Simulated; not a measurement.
# Os4P7, PBE: a self-consistent calculation at fixed positions

Program: an electronic-structure code (development build), plane waves with its own PAW datasets. The cell is a crystal's, with a point defect. It was generated, and needn't be a real material.

## Input

Lengths are in Å, energies in eV and positions fractional. Keys for the starting density, mixing and convergence are left out.

```yaml
crystal:
  lattice:
    - [4.926491, -0.09918, 0.052606]
    - [-0.084531, 5.668155, 2.888639]
    - [0.060096, 0.026244, 5.724198]
  atoms:
    - { symbol: Os, position: [0.989485, 0.985863, 0.000285] }
    - { symbol: Os, position: [0.99544, 0.008177, 0.510835] }
    - { symbol: Os, position: [0.513127, 0.520818, 0.970176] }
    - { symbol: Os, position: [0.453038, 0.465012, 0.489683] }
    - { symbol: P, position: [0.168051, 0.370072, 0.316598] }
    - { symbol: P, position: [0.144574, 0.38918, 0.814859] }
    - { symbol: P, position: [0.829302, 0.603518, 0.256096] }
    - { symbol: P, position: [0.837814, 0.622145, 0.666779] }
    - { symbol: P, position: [0.655403, 0.096401, 0.241222] }
    - { symbol: P, position: [0.335988, 0.863953, 0.299703] }
    - { symbol: P, position: [0.304929, 0.862568, 0.812144] }
kpoints:
  mp_grid: { grid: [4, 3, 4], shift: [0.5, 0.5, 0.5] }
magnetization:
  spin_polarized: false
scf:
  occupations: { method: fermi_dirac }
  lower_state_search: "off"
hamiltonian:
  pseudopotentials: { kind: paw }
  xc: pbe
basis:
  ecutwfc: 420
```

## Result

- Free energy: -50825.7043 eV per cell, -4620.5186 eV per atom (its zero depends on the PAW datasets)
- Energy extrapolated to zero smearing: -50825.6267 eV per cell
- Valence electrons: 99
- k-points at the start of the run: 24
- Spin: not polarised

Electrons near each atom are the smooth valence density's integral over a sphere (radii in Å: Os 1.40, P 1.39). The spheres may overlap, only waves up to 11 Å⁻¹ are summed, and the values aren't ionic charges.

| Atom | Electrons |
|---|---|
| Os 1 | 15.35 |
| Os 2 | 15.61 |
| Os 3 | 15.46 |
| Os 4 | 15.80 |
| P 5 | 6.19 |
| P 6 | 5.45 |
| P 7 | 5.49 |
| P 8 | 5.56 |
| P 9 | 5.30 |
| P 10 | 5.23 |
| P 11 | 5.34 |

Long-wave Fourier components of the smooth valence density, as the integral over the cell of the density times exp(-iG·r), in electrons:

| h k l | d, Å | Re | Im |
|---|---|---|---|
| 0 1 0 | 5.651 | -2.71 | 2.57 |
| 0 1 1 | 5.126 | -1.08 | 1.96 |
| 0 0 1 | 5.085 | -1.62 | -1.59 |
| 1 0 0 | 4.923 | 3.02 | -4.53 |
| 1 -1 0 | 3.789 | 38.7 | 1.64 |
| 1 1 0 | 3.640 | 33.9 | 1.93 |
| 1 0 1 | 3.605 | 1.01 | 4.74 |
| 1 1 1 | 3.552 | 4.89 | -2.69 |
| 1 -1 -1 | 3.549 | -1.55 | -4.29 |
| 1 0 -1 | 3.473 | -2.64 | 1.93 |
| 0 2 1 | 3.161 | -0.83 | -1.82 |
| 0 1 -1 | 3.133 | 2.51 | 6.05 |
| 0 1 2 | 2.861 | 2.20 | -6.69 |
| 0 2 0 | 2.826 | 33.5 | 3.61 |

This state isn't known to be the ground state.
